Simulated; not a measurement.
# O4Cs4Cu4, r2SCAN +U: a self-consistent calculation at fixed positions

Program: an electronic-structure code (development build), plane waves with its own PAW datasets. The cell matches entry 1536681 of the Crystallography Open Database, at 1.046 times its volume per atom.

## Input

Lengths are in Å, energies in eV and positions fractional. Keys for the starting density, mixing and convergence are left out.

```yaml
crystal:
  lattice:
    - [-10.3244365, 0.0, 0.0]
    - [0.0, -5.19571278, 2.99370089]
    - [0.0, 5.19571278, 2.99370089]
  atoms:
    - { symbol: O, position: [0.375, 0.1337, 0.8679] }
    - { symbol: O, position: [0.875, 0.1337, 0.8679] }
    - { symbol: O, position: [0.125, 0.8679, 0.1337] }
    - { symbol: O, position: [0.625, 0.8679, 0.1337] }
    - { symbol: Cs, position: [0.375, 0.6725, 0.3275] }
    - { symbol: Cs, position: [0.875, 0.6725, 0.3275] }
    - { symbol: Cs, position: [0.125, 0.3275, 0.6725] }
    - { symbol: Cs, position: [0.625, 0.3275, 0.6725] }
    - { symbol: Cu, position: [0.0, 0.0062, 0.0062] }
    - { symbol: Cu, position: [0.5, 0.0062, 0.0062] }
    - { symbol: Cu, position: [0.25, 0.0062, 0.0062] }
    - { symbol: Cu, position: [0.75, 0.0062, 0.0062] }
kpoints:
  mp_grid: { grid: [2, 4, 4], shift: [0.5, 0.0, 0.0] }
magnetization:
  spin_polarized: true
scf:
  occupations: { method: fermi_dirac }
hamiltonian:
  pseudopotentials: { kind: paw }
  xc: r2scan
  hubbard:
    projectors: all-electron-ortho-atomic
    sites: [{ species: Cu, l: d, u_eff: 5.86 }]
basis:
  ecutwfc: 500
```

## Result

- Free energy: -51541.9591 eV per cell, -4295.1633 eV per atom (its zero depends on the PAW datasets)
- Energy extrapolated to zero smearing: -51541.9591 eV per cell
- Valence electrons: 136
- k-points at the start of the run: 7
- Spin: collinear, with every site's spin moment under 0.01 μB

Electrons near each atom are the smooth valence density's integral over a sphere (radii in Å: O 0.95, Cs 1.40, Cu 1.40). The spheres may overlap, only waves up to 11 Å⁻¹ are summed, and the values aren't ionic charges.

| Atom | Electrons |
|---|---|
| O 1 | 5.61 |
| O 2 | 5.61 |
| O 3 | 5.61 |
| O 4 | 5.61 |
| Cs 5 | 6.70 |
| Cs 6 | 6.70 |
| Cs 7 | 6.70 |
| Cs 8 | 6.70 |
| Cu 9 | 18.93 |
| Cu 10 | 18.93 |
| Cu 11 | 18.93 |
| Cu 12 | 18.93 |

Long-wave Fourier components of the smooth valence density, as the integral over the cell of the density times exp(-iG·r), in electrons:

| h k l | d, Å | Re | Im |
|---|---|---|---|
| 0 1 -1 | 5.196 | 52.9 | 0.00 |
| 0 0 1 | 5.188 | 73.0 | -2.76 |
| 0 1 0 | 5.188 | 73.0 | -2.76 |
| 2 1 -1 | 3.662 | 34.3 | 0.00 |
| 2 -1 1 | 3.662 | -34.3 | 0.00 |
| 2 0 1 | 3.659 | -0.28 | 0.07 |
| 2 0 -1 | 3.659 | 0.28 | 0.07 |
| 2 1 0 | 3.659 | 0.28 | -0.07 |
| 2 -1 0 | 3.659 | -0.28 | -0.07 |
| 0 1 -2 | 2.998 | 55.5 | 2.20 |
| 0 2 -1 | 2.998 | 55.5 | -2.20 |
| 0 1 1 | 2.994 | 87.8 | -4.72 |
| 0 2 -2 | 2.598 | 35.4 | 0.00 |
| 0 0 2 | 2.594 | 47.7 | -4.20 |

This state isn't known to be the ground state.
